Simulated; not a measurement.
# Au4Mg2, r2SCAN with spin-orbit coupling: a self-consistent calculation at fixed positions

Program: an electronic-structure code (development build), plane waves with its own PAW datasets. The cell is a known structure type with other elements put in, then strained and with its atoms displaced. It was generated, and needn't be a real material.

## Input

Lengths are in Å, energies in eV and positions fractional. Keys for the starting density, mixing and convergence are left out.

```yaml
crystal:
  lattice:
    - [-0.012942, 3.808936, 3.805847]
    - [3.834769, -0.047971, 3.840876]
    - [3.79974, 3.808935, -0.012941]
  atoms:
    - { symbol: Au, position: [0.044406, 0.060522, 0.921356] }
    - { symbol: Au, position: [0.431979, 0.991357, 0.082191] }
    - { symbol: Au, position: [0.971519, 0.029632, 0.488839] }
    - { symbol: Au, position: [0.951769, 0.487029, 0.036932] }
    - { symbol: Mg, position: [0.304548, 0.320557, 0.490988] }
    - { symbol: Mg, position: [0.635652, 0.664787, 0.657329] }
kpoints:
  mp_grid: { grid: [4, 4, 4], shift: [0.5, 0.5, 0.5] }
magnetization:
  noncollinear: true
  spin_orbit: true
scf:
  occupations: { method: fermi_dirac, width: 0.0278 }
hamiltonian:
  pseudopotentials: { kind: paw_fr }
  xc: r2scan
basis:
  ecutwfc: 500
```

## Result

- Free energy: -56405.5440 eV per cell, -9400.9240 eV per atom (its zero depends on the PAW datasets)
- Energy extrapolated to zero smearing: -56405.5401 eV per cell
- Valence electrons: 96
- k-points at the start of the run: 32
- Spin: spinor wavefunctions, with every site's spin moment under 0.01 μB

Electrons near each atom are the smooth valence density's integral over a sphere (radii in Å: Au 1.40, Mg 1.40). The spheres may overlap, only waves up to 11 Å⁻¹ are summed, and the values aren't ionic charges.

| Atom | Electrons |
|---|---|
| Au 1 | 18.33 |
| Au 2 | 18.22 |
| Au 3 | 18.21 |
| Au 4 | 18.14 |
| Mg 5 | 9.28 |
| Mg 6 | 8.83 |

Long-wave Fourier components of the smooth valence density, as the integral over the cell of the density times exp(-iG·r), in electrons:

| h k l | d, Å | Re | Im |
|---|---|---|---|
| 0 1 0 | 4.466 | 21.3 | -9.17 |
| 1 0 0 | 4.412 | 21.8 | -4.75 |
| 0 0 1 | 4.412 | 13.3 | 1.65 |
| 1 1 1 | 4.393 | -16.0 | -8.49 |
| 1 0 1 | 3.833 | 0.28 | 1.83 |
| 1 1 0 | 3.830 | -8.39 | -22.4 |
| 0 1 1 | 3.824 | -1.76 | -0.66 |
| 0 1 -1 | 2.726 | 5.12 | 2.58 |
| 1 -1 0 | 2.724 | 13.4 | 0.52 |
| 1 2 1 | 2.713 | -12.7 | 0.08 |
| 1 0 -1 | 2.698 | 9.03 | -4.68 |
| 2 1 1 | 2.692 | -11.8 | -7.22 |
| 1 1 2 | 2.690 | -9.26 | 19.9 |
| 1 -1 1 | 2.328 | -28.8 | 6.13 |

This state isn't known to be the ground state.
